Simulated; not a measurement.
# KYbSe2, a composed functional: a self-consistent calculation at fixed positions

Program: an electronic-structure code (development build), plane waves with its own PAW datasets. The cell is a known structure type with other elements put in, at an estimated volume. It was generated, and needn't be a real material.

## Input

Lengths are in Å, energies in eV and positions fractional. Keys for the starting density, mixing and convergence are left out.

```yaml
crystal:
  lattice:
    - [4.077773, 0.0, 0.0]
    - [-2.038887, 3.531456, 0.0]
    - [0.0, -2.3543, 7.483381]
  atoms:
    - { symbol: K, position: [0.0, 0.0, 0.0] }
    - { symbol: Yb, position: [0.5, 0.0, 0.5] }
    - { symbol: Se, position: [0.23346, 0.46692, 0.70038] }
    - { symbol: Se, position: [0.76654, 0.53308, 0.29962] }
kpoints:
  mp_grid: { grid: [5, 5, 3], shift: [0.0, 0.0, 0.0] }
magnetization:
  spin_polarized: false
scf:
  occupations: { method: methfessel_paxton, width: 0.0128 }
  lower_state_search: standard
hamiltonian:
  pseudopotentials: { kind: paw }
  xc: { exchange: r2scan, correlation: pbesol }
basis:
  ecutwfc: 500
```

## Result

- Free energy: -26338.6686 eV per cell, -6584.6671 eV per atom (its zero depends on the PAW datasets)
- Energy extrapolated to zero smearing: -26338.6686 eV per cell
- Valence electrons: 65
- k-points at the start of the run: 24
- Spin: not polarised

Electrons near each atom are the smooth valence density's integral over a sphere (radii in Å: K 1.40, Yb 1.40, Se 1.40). The spheres may overlap, only waves up to 11 Å⁻¹ are summed, and the values aren't ionic charges.

| Atom | Electrons |
|---|---|
| K 1 | 7.88 |
| Yb 2 | 21.99 |
| Se 3 | 15.19 |
| Se 4 | 15.19 |

Long-wave Fourier components of the smooth valence density, as its integral over the cell times exp(-iG·r), in electrons:

| h k l | d, Å | Re | Im |
|---|---|---|---|
| 0 0 1 | 7.483 | -23.4 | 0.00 |
| 0 0 2 | 3.742 | 4.04 | 0.00 |
| 0 1 -1 | 3.489 | -9.51 | 0.00 |
| 1 0 0 | 3.489 | -9.51 | 0.00 |
| 1 -1 0 | 3.489 | -9.51 | 0.00 |
| 0 1 0 | 3.369 | -0.05 | 0.00 |
| 1 0 -1 | 3.369 | -0.05 | 0.00 |
| 1 -1 1 | 3.369 | -0.05 | 0.00 |
| 1 0 1 | 2.989 | 41.4 | 0.00 |
| 0 1 -2 | 2.989 | 41.4 | 0.00 |
| 1 -1 -1 | 2.989 | 41.4 | 0.00 |
| 0 1 1 | 2.776 | -0.62 | 0.00 |
| 1 0 -2 | 2.776 | -0.62 | 0.00 |
| 1 -1 2 | 2.776 | -0.62 | 0.00 |

This state isn't known to be the ground state.
